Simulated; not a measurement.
# O3Sn2K2In, r2SCAN: a self-consistent calculation at fixed positions

Program: an electronic-structure code (development build), plane waves with its own PAW datasets. The cell is a crystal's, with a point defect. It was generated, and needn't be a real material.

## Input

Lengths are in Å, energies in eV and positions fractional. Keys for the starting density, mixing and convergence are left out.

```yaml
crystal:
  lattice:
    - [3.197505, 1.825017, 5.072164]
    - [-3.035413, 1.747444, 4.998462]
    - [0.013866, -3.73847, 5.095532]
  atoms:
    - { symbol: O, position: [0.049994, 0.978617, 0.463943] }
    - { symbol: O, position: [0.517188, 0.004942, 0.012462] }
    - { symbol: O, position: [0.011806, 0.48634, 0.991864] }
    - { symbol: Sn, position: [0.274843, 0.254324, 0.23203] }
    - { symbol: Sn, position: [0.746894, 0.749997, 0.789527] }
    - { symbol: K, position: [0.99572, 0.004234, 0.01553] }
    - { symbol: K, position: [0.480213, 0.502968, 0.468785] }
    - { symbol: In, position: [0.515736, 0.056604, 0.467299] }
kpoints:
  mp_grid: { grid: [4, 4, 4], shift: [0.0, 0.0, 0.0] }
magnetization:
  spin_polarized: false
scf:
  occupations: { method: fermi_dirac, width: 0.0206 }
  lower_state_search: "off"
hamiltonian:
  pseudopotentials: { kind: paw }
  xc: r2scan
total_charge: -1
basis:
  ecutwfc: 500
```

## Result

- Free energy: -22466.6135 eV per cell, -2808.3267 eV per atom (its zero depends on the PAW datasets)
- Energy extrapolated to zero smearing: -22466.6112 eV per cell
- Valence electrons: 78
- k-points at the start of the run: 36
- Spin: not polarised

Electrons near each atom are the smooth valence density's integral over a sphere (radii in Å: O 0.95, Sn 1.40, K 1.40, In 1.40). The spheres may overlap, only waves up to 11 Å⁻¹ are summed, and the values aren't ionic charges.

| Atom | Electrons |
|---|---|
| O 1 | 5.56 |
| O 2 | 5.68 |
| O 3 | 5.62 |
| Sn 4 | 12.72 |
| Sn 5 | 12.39 |
| K 6 | 7.90 |
| K 7 | 7.94 |
| In 8 | 12.21 |

Long-wave Fourier components of the smooth valence density, as its integral over the cell times exp(-iG·r), in electrons:

| h k l | d, Å | Re | Im |
|---|---|---|---|
| 0 0 1 | 5.226 | -0.55 | -5.95 |
| 1 0 0 | 5.175 | -7.06 | -1.09 |
| 1 1 1 | 5.053 | -7.63 | -4.55 |
| 0 1 0 | 5.012 | 15.0 | -3.64 |
| 1 0 1 | 4.448 | -3.34 | 6.89 |
| 0 1 1 | 4.423 | -22.5 | 0.26 |
| 1 1 0 | 4.417 | -21.9 | 6.46 |
| 1 0 -1 | 3.205 | 30.5 | -0.06 |
| 1 1 2 | 3.158 | 13.2 | 0.38 |
| 0 1 -1 | 3.135 | 15.4 | 4.81 |
| 2 1 1 | 3.133 | 14.1 | 0.67 |
| 1 -1 0 | 3.115 | 14.3 | -2.76 |
| 1 2 1 | 3.052 | 27.9 | -5.38 |
| 0 1 2 | 2.715 | 5.72 | -0.82 |

This state isn't known to be the ground state.
